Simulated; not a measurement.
# Rb2KF6V, r2SCAN: a self-consistent calculation at fixed positions

Program: an electronic-structure code (development build), plane waves with its own PAW datasets. The cell is a slab in vacuum. It was generated, and needn't be a real material.

## Input

Lengths are in Å, energies in eV and positions fractional. Keys for the starting density, mixing and convergence are left out.

```yaml
crystal:
  lattice:
    - [6.218948, 0.0, 0.0]
    - [0.081348, -8.863675, 0.0]
    - [0.0, 0.0, 19.02930795]
  atoms:
    - { symbol: Rb, position: [0.874579, 0.368588, 0.55206693] }
    - { symbol: Rb, position: [0.860146, 0.873894, 0.54095462] }
    - { symbol: K, position: [0.382623, 0.119191, 0.54884949] }
    - { symbol: F, position: [0.62076, 0.612836, 0.47904024] }
    - { symbol: F, position: [0.418211, 0.39812, 0.55332059] }
    - { symbol: F, position: [0.639744, 0.109779, 0.44667941] }
    - { symbol: F, position: [0.374587, 0.830503, 0.54539424] }
    - { symbol: F, position: [0.084487, 0.105196, 0.45921773] }
    - { symbol: F, position: [0.183526, 0.601345, 0.48315919] }
    - { symbol: V, position: [0.391352, 0.605494, 0.54328381] }
kpoints:
  mp_grid: { grid: [3, 2, 1], shift: [0.0, 0.0, 0.0] }
magnetization:
  spin_polarized: false
scf:
  occupations: { method: fermi_dirac, width: 0.0515 }
  lower_state_search: "off"
hamiltonian:
  pseudopotentials: { kind: paw }
  xc: r2scan
efield:
  axis: 3
  dipole_correction: true
basis:
  ecutwfc: 500
```

## Result

- Free energy: -15878.2500 eV per cell, -1587.8250 eV per atom (its zero depends on the PAW datasets)
- Energy extrapolated to zero smearing: -15878.1910 eV per cell
- Valence electrons: 82
- k-points at the start of the run: 4
- Spin: not polarised

Electrons near each atom are the smooth valence density's integral over a sphere (radii in Å: Rb 1.40, K 1.40, F 0.96, V 1.40). The spheres may overlap, only waves up to 11 Å⁻¹ are summed, and the values aren't ionic charges.

| Atom | Electrons |
|---|---|
| Rb 1 | 7.43 |
| Rb 2 | 7.43 |
| K 3 | 7.89 |
| F 4 | 6.69 |
| F 5 | 6.75 |
| F 6 | 6.59 |
| F 7 | 6.70 |
| F 8 | 6.61 |
| F 9 | 6.74 |
| V 10 | 13.10 |

Long-wave Fourier components of the smooth valence density, as its integral over the cell times exp(-iG·r), in electrons:

| h k l | d, Å | Re | Im |
|---|---|---|---|
| 0 0 1 | 19.029 | -77.9 | 9.16 |
| 0 0 2 | 9.515 | 66.7 | -16.4 |
| 0 1 0 | 8.864 | -5.17 | 3.39 |
| 0 1 1 | 8.035 | 3.18 | -7.73 |
| 0 1 -1 | 8.035 | 7.11 | 0.27 |
| 0 1 2 | 6.486 | -1.49 | 11.9 |
| 0 1 -2 | 6.486 | -8.80 | -2.45 |
| 0 0 3 | 6.343 | -50.6 | 20.5 |
| 1 0 0 | 6.219 | -16.1 | -9.55 |
| 1 0 1 | 5.911 | 19.0 | 4.92 |
| 1 0 -1 | 5.911 | 11.4 | 13.5 |
| 1 0 2 | 5.205 | -19.7 | -0.26 |
| 1 0 -2 | 5.205 | -5.67 | -16.4 |
| 0 1 3 | 5.158 | 0.39 | -15.2 |

This state isn't known to be the ground state.
